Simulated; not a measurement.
# B2O6V2, a composed functional: a self-consistent calculation at fixed positions

Program: an electronic-structure code (development build), plane waves with its own PAW datasets. The cell is a slab in vacuum. It was generated, and needn't be a real material.

## Input

Lengths are in Å, energies in eV and positions fractional. Keys for the starting density, mixing and convergence are left out.

```yaml
crystal:
  lattice:
    - [4.593592, 0.0, 0.0]
    - [-2.350303, -4.958791, 0.0]
    - [0.0, 0.0, 20.52037574]
  atoms:
    - { symbol: B, position: [0.52445, 0.538896, 0.54683934] }
    - { symbol: B, position: [0.81513, 0.179663, 0.4465152] }
    - { symbol: O, position: [0.26156, 0.537379, 0.54632787] }
    - { symbol: O, position: [0.692335, 0.66103, 0.48379252] }
    - { symbol: O, position: [0.266621, 0.760642, 0.41422244] }
    - { symbol: O, position: [0.147548, 0.189369, 0.44339172] }
    - { symbol: O, position: [0.688135, 0.135703, 0.50083383] }
    - { symbol: O, position: [0.13321, 0.019427, 0.57503357] }
    - { symbol: V, position: [0.180992, 0.858664, 0.49575717], spin: 2.0 }
    - { symbol: V, position: [0.927415, 0.264864, 0.58577757], spin: -2.0 }
kpoints:
  mp_grid: { grid: [4, 4, 1], shift: [0.0, 0.0, 0.0] }
magnetization:
  spin_polarized: true
scf:
  occupations: { method: gaussian, width: 0.0608 }
hamiltonian:
  pseudopotentials: { kind: paw }
  xc: { exchange: r2scan, correlation: pbe }
efield:
  axis: 3
  dipole_correction: true
basis:
  ecutwfc: 500
```

## Result

- Free energy: -9553.3042 eV per cell, -955.3304 eV per atom (its zero depends on the PAW datasets)
- Energy extrapolated to zero smearing: -9553.2995 eV per cell
- Valence electrons: 68
- k-points at the start of the run: 10
- Spin: collinear
- Total spin moment of the cell: about -4.0 μB

Electrons near each atom are the smooth valence density's integral over a sphere (radii in Å: B 1.15, O 0.95, V 1.40). The spheres may overlap, only waves up to 11 Å⁻¹ are summed, and the values aren't ionic charges. The spin moments are the program's own, from other spheres that don't overlap.

| Atom | Electrons | Spin moment, μB |
|---|---|---|
| B 1 | 4.62 | -0.06 |
| B 2 | 4.27 | -0.02 |
| O 3 | 6.14 | -0.01 |
| O 4 | 5.69 | -0.04 |
| O 5 | 5.43 | 0.62 |
| O 6 | 5.66 | 0.06 |
| O 7 | 6.05 | 0.01 |
| O 8 | 5.68 | 0.06 |
| V 9 | 12.60 | -1.08 |
| V 10 | 12.44 | -1.69 |

Long-wave Fourier components of the smooth valence density, as the integral over the cell of the density times exp(-iG·r), in electrons:

| h k l | d, Å | Re | Im |
|---|---|---|---|
| 0 0 1 | 20.520 | -63.0 | 4.69 |
| 0 0 2 | 10.260 | 49.8 | -7.75 |
| 0 0 3 | 6.840 | -32.1 | 8.23 |
| 0 0 4 | 5.130 | 14.7 | -6.14 |
| 0 1 0 | 4.959 | 7.76 | -2.05 |
| 0 1 1 | 4.820 | -1.03 | -0.12 |
| 0 1 -1 | 4.820 | -13.6 | 2.06 |
| 0 1 2 | 4.465 | -4.15 | 4.05 |
| 0 1 -2 | 4.465 | 16.5 | -0.24 |
| 1 -1 0 | 4.185 | -5.24 | 4.72 |
| 1 0 0 | 4.151 | 13.9 | -11.6 |
| 0 0 5 | 4.104 | -1.72 | 2.28 |
| 1 -1 1 | 4.101 | 1.11 | -3.34 |
| 1 -1 -1 | 4.101 | 7.99 | -3.78 |

This state isn't known to be the ground state.
